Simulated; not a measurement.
# PbCrO3, a composed functional: a self-consistent calculation at fixed positions

Program: an electronic-structure code (development build), plane waves with its own PAW datasets. The cell is a known structure type with other elements put in, at an estimated volume. It was generated, and needn't be a real material.

## Input

Lengths are in Å, energies in eV and positions fractional. Keys for the starting density, mixing and convergence are left out.

```yaml
crystal:
  lattice:
    - [3.93536598, 0.0, 0.0]
    - [0.0, 3.93536598, 0.0]
    - [0.0, 0.0, 3.93536598]
  atoms:
    - { symbol: Pb, position: [0.0, 0.0, 0.0] }
    - { symbol: Cr, position: [0.5, 0.5, 0.5], spin: 3.0 }
    - { symbol: O, position: [0.0, 0.5, 0.5] }
    - { symbol: O, position: [0.5, 0.0, 0.5] }
    - { symbol: O, position: [0.5, 0.5, 0.0] }
kpoints:
  mp_grid: { grid: [5, 5, 5], shift: [0, 0, 0] }
magnetization:
  spin_polarized: true
scf:
  occupations: { method: fermi_dirac, width: 0.0363 }
hamiltonian:
  pseudopotentials: { kind: paw }
  xc: { exchange: pbe, correlation: pbe, exx: { coeff: 0.381 } }
basis:
  ecutwfc: 420
```

## Result

- Free energy: -16984.9992 eV per cell, -3396.9998 eV per atom (its zero depends on the PAW datasets)
- Energy extrapolated to zero smearing: -16984.9992 eV per cell
- Valence electrons: 46
- k-points at the start of the run: 10
- Spin: collinear
- Total spin moment of the cell: about 2.0 μB

Electrons near each atom are the smooth valence density's integral over a sphere (radii in Å: Pb 1.40, Cr 1.40, O 0.95). The spheres may overlap, only waves up to 11 Å⁻¹ are summed, and the values aren't ionic charges. The spin moments are the program's own, from other spheres that don't overlap.

| Atom | Electrons | Spin moment, μB |
|---|---|---|
| Pb 1 | 11.71 | -0.01 |
| Cr 2 | 13.96 | 1.83 |
| O 3 | 5.71 | -0.04 |
| O 4 | 5.71 | -0.04 |
| O 5 | 5.71 | -0.04 |

Long-wave Fourier components of the smooth valence density, as its integral over the cell times exp(-iG·r), in electrons:

| h k l | d, Å | Re | Im |
|---|---|---|---|
| 0 0 1 | 3.935 | -6.35 | 0.00 |
| 0 1 0 | 3.935 | -6.35 | 0.00 |
| 1 0 0 | 3.935 | -6.35 | 0.00 |
| 0 1 1 | 2.783 | 11.2 | 0.00 |
| 0 1 -1 | 2.783 | 11.1 | 0.00 |
| 1 0 1 | 2.783 | 11.1 | 0.00 |
| 1 0 -1 | 2.783 | 11.2 | 0.00 |
| 1 1 0 | 2.783 | 11.1 | 0.00 |
| 1 -1 0 | 2.783 | 11.2 | 0.00 |
| 1 1 1 | 2.272 | 8.67 | 0.00 |
| 1 1 -1 | 2.272 | 8.67 | 0.00 |
| 1 -1 1 | 2.272 | 8.67 | 0.00 |
| 1 -1 -1 | 2.272 | 8.65 | 0.00 |
| 0 0 2 | 1.968 | 19.4 | 0.00 |

This state isn't known to be the ground state.
